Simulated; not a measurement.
# Eu2Ge2K2Ni8, PBE: a self-consistent calculation at fixed positions

Program: an electronic-structure code (development build), plane waves with its own PAW datasets. The cell is a known structure type with other elements put in, then strained and with its atoms displaced. It was generated, and needn't be a real material.

## Input

Lengths are in Å, energies in eV and positions fractional. Keys for the starting density, mixing and convergence are left out.

```yaml
crystal:
  lattice:
    - [5.8126, -0.009716, -0.132154]
    - [-0.009923, 6.100018, 0.004214]
    - [-2.514447, 0.009116, 7.537498]
  atoms:
    - { symbol: Eu, position: [0.257211, 0.936273, 0.940566] }
    - { symbol: Eu, position: [0.747045, 0.475955, 0.051339] }
    - { symbol: Ge, position: [0.730018, 0.999743, 0.813611] }
    - { symbol: Ge, position: [0.296695, 0.485517, 0.200817] }
    - { symbol: K, position: [0.232713, 0.986199, 0.43981] }
    - { symbol: K, position: [0.752753, 0.468833, 0.550289] }
    - { symbol: Ni, position: [0.480808, 0.220618, 0.785416] }
    - { symbol: Ni, position: [0.534943, 0.747384, 0.246782] }
    - { symbol: Ni, position: [0.491805, 0.232843, 0.218057] }
    - { symbol: Ni, position: [0.543697, 0.715325, 0.792187] }
    - { symbol: Ni, position: [0.909368, 0.986061, 0.662278] }
    - { symbol: Ni, position: [0.09086, 0.487023, 0.341659] }
    - { symbol: Ni, position: [0.060258, 0.563605, 0.923786] }
    - { symbol: Ni, position: [0.924731, 0.07799, 0.070954] }
kpoints:
  mp_grid: { grid: [4, 3, 3], shift: [0.5, 0.0, 0.5] }
magnetization:
  spin_polarized: false
scf:
  occupations: { method: fermi_dirac }
  lower_state_search: "off"
hamiltonian:
  pseudopotentials: { kind: paw }
  xc: pbe
basis:
  ecutwfc: 420
```

## Result

- Free energy: -75890.3655 eV per cell, -5420.7404 eV per atom (its zero depends on the PAW datasets)
- Energy extrapolated to zero smearing: -75889.5277 eV per cell
- Valence electrons: 224
- k-points at the start of the run: 18
- Spin: not polarised

Electrons near each atom are the smooth valence density's integral over a sphere (radii in Å: Eu 1.40, Ge 1.40, K 1.40, Ni 1.38). The spheres may overlap, only waves up to 11 Å⁻¹ are summed, and the values aren't ionic charges.

| Atom | Electrons |
|---|---|
| Eu 1 | 15.11 |
| Eu 2 | 15.18 |
| Ge 3 | 15.28 |
| Ge 4 | 14.89 |
| K 5 | 7.97 |
| K 6 | 7.97 |
| Ni 7 | 17.91 |
| Ni 8 | 17.71 |
| Ni 9 | 17.99 |
| Ni 10 | 17.87 |
| Ni 11 | 18.12 |
| Ni 12 | 17.98 |
| Ni 13 | 17.69 |
| Ni 14 | 17.78 |

Long-wave Fourier components of the smooth valence density, as its integral over the cell times exp(-iG·r), in electrons:

| h k l | d, Å | Re | Im |
|---|---|---|---|
| 0 0 1 | 7.478 | 47.1 | -0.09 |
| 0 1 0 | 6.100 | -0.50 | 0.23 |
| 1 0 0 | 5.472 | -12.1 | 7.09 |
| 1 0 -1 | 5.364 | 23.8 | -0.01 |
| 0 1 1 | 4.730 | -10.5 | 38.0 |
| 0 1 -1 | 4.724 | 10.7 | -38.5 |
| 1 -1 0 | 4.079 | -1.38 | 12.7 |
| 1 1 0 | 4.068 | 1.49 | 13.1 |
| 1 -1 -1 | 4.035 | -17.5 | -9.65 |
| 1 1 -1 | 4.021 | 13.5 | -7.54 |
| 1 0 1 | 3.841 | -26.5 | 6.29 |
| 0 0 2 | 3.739 | -39.7 | 11.4 |
| 1 0 -2 | 3.730 | 31.6 | 3.52 |
| 1 -1 1 | 3.252 | -0.19 | 4.99 |

This state isn't known to be the ground state.
